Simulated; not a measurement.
# Bi2Cl2B2, BLYP: a self-consistent calculation at fixed positions

Program: an electronic-structure code (development build), plane waves with its own PAW datasets. The cell is a known structure type with other elements put in, then strained and with its atoms displaced. It was generated, and needn't be a real material.

## Input

Lengths are in Å, energies in eV and positions fractional. Keys for the starting density, mixing and convergence are left out.

```yaml
crystal:
  lattice:
    - [3.844976, 0.016757, 0.091799]
    - [0.016757, 3.930642, 0.031374]
    - [0.173625, 0.059339, 7.073026]
  atoms:
    - { symbol: Bi, position: [0.210321, 0.305157, 0.323878] }
    - { symbol: Bi, position: [0.725043, 0.801239, 0.682756] }
    - { symbol: Cl, position: [0.758761, 0.728799, 0.144313] }
    - { symbol: Cl, position: [0.256715, 0.255883, 0.907598] }
    - { symbol: B, position: [0.757418, 0.152526, 0.509766] }
    - { symbol: B, position: [0.218227, 0.713669, 0.485066] }
kpoints:
  mp_grid: { grid: [5, 5, 3], shift: [0.0, 0.0, 0.5] }
magnetization:
  spin_polarized: false
scf:
  occupations: { method: fermi_dirac }
  lower_state_search: "off"
hamiltonian:
  pseudopotentials: { kind: paw }
  xc: blyp
total_charge: 1
basis:
  ecutwfc: 420
```

## Result

- Free energy: -27333.7606 eV per cell, -4555.6268 eV per atom (its zero depends on the PAW datasets)
- Energy extrapolated to zero smearing: -27333.6931 eV per cell
- Valence electrons: 49
- k-points at the start of the run: 38
- Spin: not polarised

Electrons near each atom are the smooth valence density's integral over a sphere (radii in Å: Bi 1.40, Cl 1.28, B 1.15). The spheres may overlap, only waves up to 11 Å⁻¹ are summed, and the values aren't ionic charges.

| Atom | Electrons |
|---|---|
| Bi 1 | 13.03 |
| Bi 2 | 13.14 |
| Cl 3 | 6.13 |
| Cl 4 | 6.07 |
| B 5 | 3.11 |
| B 6 | 2.82 |

Long-wave Fourier components of the smooth valence density, as its integral over the cell times exp(-iG·r), in electrons:

| h k l | d, Å | Re | Im |
|---|---|---|---|
| 0 0 1 | 7.066 | -7.21 | -1.30 |
| 0 1 0 | 3.930 | -0.40 | 0.34 |
| 1 0 0 | 3.841 | 1.38 | 0.30 |
| 0 0 2 | 3.533 | -7.49 | 0.41 |
| 0 1 1 | 3.458 | -10.4 | 4.84 |
| 1 0 1 | 3.446 | -11.4 | -4.27 |
| 0 1 -1 | 3.411 | 8.59 | -6.52 |
| 1 0 -1 | 3.309 | 9.41 | 2.74 |
| 1 1 0 | 2.758 | -18.2 | 3.01 |
| 1 -1 0 | 2.736 | 16.1 | 7.42 |
| 1 0 2 | 2.665 | 16.2 | -0.38 |
| 0 1 2 | 2.649 | 15.5 | -5.58 |
| 1 1 1 | 2.610 | -0.88 | -1.21 |
| 0 1 -2 | 2.607 | -14.3 | 1.27 |

This state isn't known to be the ground state.
